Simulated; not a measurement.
# Na2O8V2Ca2, a composed functional: a self-consistent calculation at fixed positions

Program: an electronic-structure code (development build), plane waves with its own PAW datasets. The cell is strained, with displaced atoms. It was generated, and needn't be a real material.

## Input

Lengths are in Å, energies in eV and positions fractional. Keys for the starting density, mixing and convergence are left out.

```yaml
crystal:
  lattice:
    - [2.78663643, 4.55940278, 0.20629681]
    - [2.86010239, -4.60591931, -0.13789844]
    - [-0.08315188, -0.26494295, -6.92750335]
  atoms:
    - { symbol: Na, position: [0.49264728, 0.47908711, 0.99394819] }
    - { symbol: Na, position: [0.49335373, 0.5048891, 0.49663591] }
    - { symbol: O, position: [0.21799481, 0.74668286, 0.43058704] }
    - { symbol: O, position: [0.77462245, 0.23444104, 0.93785525] }
    - { symbol: O, position: [0.7638709, 0.26529001, 0.55584998] }
    - { symbol: O, position: [0.24755205, 0.74310596, 0.04830573] }
    - { symbol: O, position: [0.69464634, 0.79932096, 0.74563801] }
    - { symbol: O, position: [0.29041479, 0.18873641, 0.24191492] }
    - { symbol: O, position: [0.83402952, 0.73615277, 0.2630987] }
    - { symbol: O, position: [0.19330119, 0.29347901, 0.77144838] }
    - { symbol: V, position: [0.85159604, 0.17545904, 0.7438538], spin: 2.0 }
    - { symbol: V, position: [0.12247171, 0.83082368, 0.25291738], spin: 2.0 }
    - { symbol: Ca, position: [0.16521165, 0.84329429, 0.7567665] }
    - { symbol: Ca, position: [0.815716, 0.16940265, 0.24706174] }
kpoints:
  mp_grid: { grid: [4, 4, 3], shift: [0.0, 0.0, 0.5] }
magnetization:
  spin_polarized: true
scf:
  occupations: { method: fermi_dirac }
hamiltonian:
  pseudopotentials: { kind: paw }
  xc:
    exchange: { pbe: { weight: 1.0, kappa: 0.903, mu: 0.2571 } }
    correlation: pbesol
basis:
  ecutwfc: 420
```

## Result

- Free energy: -17090.7656 eV per cell, -1220.7690 eV per atom (its zero depends on the PAW datasets)
- Energy extrapolated to zero smearing: -17090.7656 eV per cell
- Valence electrons: 112
- k-points at the start of the run: 26
- Spin: collinear, with every site's spin moment under 0.01 μB

Electrons near each atom are the smooth valence density's integral over a sphere (radii in Å: Na 1.40, O 0.95, V 1.40, Ca 1.40). The spheres may overlap, only waves up to 11 Å⁻¹ are summed, and the values aren't ionic charges.

| Atom | Electrons |
|---|---|
| Na 1 | 8.60 |
| Na 2 | 8.46 |
| O 3 | 6.19 |
| O 4 | 5.98 |
| O 5 | 6.06 |
| O 6 | 5.73 |
| O 7 | 5.69 |
| O 8 | 5.74 |
| O 9 | 6.30 |
| O 10 | 5.83 |
| V 11 | 16.82 |
| V 12 | 17.69 |
| Ca 13 | 8.60 |
| Ca 14 | 8.54 |

Long-wave Fourier components of the smooth valence density, as its integral over the cell times exp(-iG·r), in electrons:

| h k l | d, Å | Re | Im |
|---|---|---|---|
| 0 0 1 | 6.911 | 0.65 | 0.19 |
| 0 1 0 | 4.842 | 3.67 | -0.86 |
| 1 0 0 | 4.766 | 8.89 | 0.10 |
| 1 -1 0 | 4.572 | -3.49 | -0.92 |
| 1 0 -1 | 4.040 | 9.96 | -0.51 |
| 0 1 1 | 4.001 | 14.0 | -3.17 |
| 1 -1 -1 | 3.954 | 19.7 | 1.75 |
| 0 1 -1 | 3.931 | -12.4 | -0.78 |
| 1 0 1 | 3.817 | -11.1 | -4.09 |
| 1 -1 1 | 3.687 | -18.9 | 0.61 |
| 0 0 2 | 3.455 | -21.2 | 3.32 |
| 1 0 -2 | 2.882 | -30.4 | -2.34 |
| 1 -1 -2 | 2.863 | -3.75 | 0.45 |
| 0 1 2 | 2.838 | -29.4 | -1.43 |

This state isn't known to be the ground state.
